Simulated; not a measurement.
# Pt, PBE: a self-consistent calculation at fixed positions

Program: an electronic-structure code (development build), plane waves with its own PAW datasets. The cell matches entry 1011107 of the Crystallography Open Database, at 0.890 times its volume per atom.

## Input

Lengths are in Å, energies in eV and positions fractional. Keys for the starting density, mixing and convergence are left out.

```yaml
crystal:
  lattice:
    - [0.0, 1.880805, 1.880805]
    - [1.880805, 0.0, 1.880805]
    - [1.880805, 1.880805, 0.0]
  atoms:
    - { symbol: Pt, position: [0.0, 0.0, 0.0] }
kpoints:
  mp_grid: { grid: [8, 8, 8], shift: [0.0, 0.0, 0.0] }
magnetization:
  spin_polarized: false
scf:
  occupations: { method: fermi_dirac }
  lower_state_search: "off"
hamiltonian:
  pseudopotentials: { kind: paw }
  xc: pbe
basis:
  ecutwfc: 420
```

## Result

- Free energy: -12522.6497 eV per cell, -12522.6497 eV per atom (its zero depends on the PAW datasets)
- Energy extrapolated to zero smearing: -12522.6270 eV per cell
- Valence electrons: 18
- k-points at the start of the run: 29
- Spin: not polarised

Electrons near each atom are the smooth valence density's integral over a sphere (radii in Å: Pt 1.40). The spheres may overlap, only waves up to 11 Å⁻¹ are summed, and the values aren't ionic charges.

| Atom | Electrons |
|---|---|
| Pt 1 | 17.48 |

Long-wave Fourier components of the smooth valence density, as its integral over the cell times exp(-iG·r), in electrons:

| h k l | d, Å | Re | Im |
|---|---|---|---|
| 0 0 1 | 2.172 | 7.29 | 0.00 |
| 0 1 0 | 2.172 | 7.29 | 0.00 |
| 1 0 0 | 2.172 | 7.29 | 0.00 |
| 1 1 1 | 2.172 | 7.29 | 0.00 |
| 0 1 1 | 1.881 | 5.68 | 0.00 |
| 1 0 1 | 1.881 | 5.68 | 0.00 |
| 1 1 0 | 1.881 | 5.68 | 0.00 |
| 0 1 -1 | 1.330 | 2.27 | 0.00 |
| 1 0 -1 | 1.330 | 2.27 | 0.00 |
| 1 1 2 | 1.330 | 2.27 | 0.00 |
| 1 2 1 | 1.330 | 2.27 | 0.00 |
| 1 -1 0 | 1.330 | 2.27 | 0.00 |
| 2 1 1 | 1.330 | 2.27 | 0.00 |
| 0 1 2 | 1.134 | 1.12 | 0.00 |

This state isn't known to be the ground state.
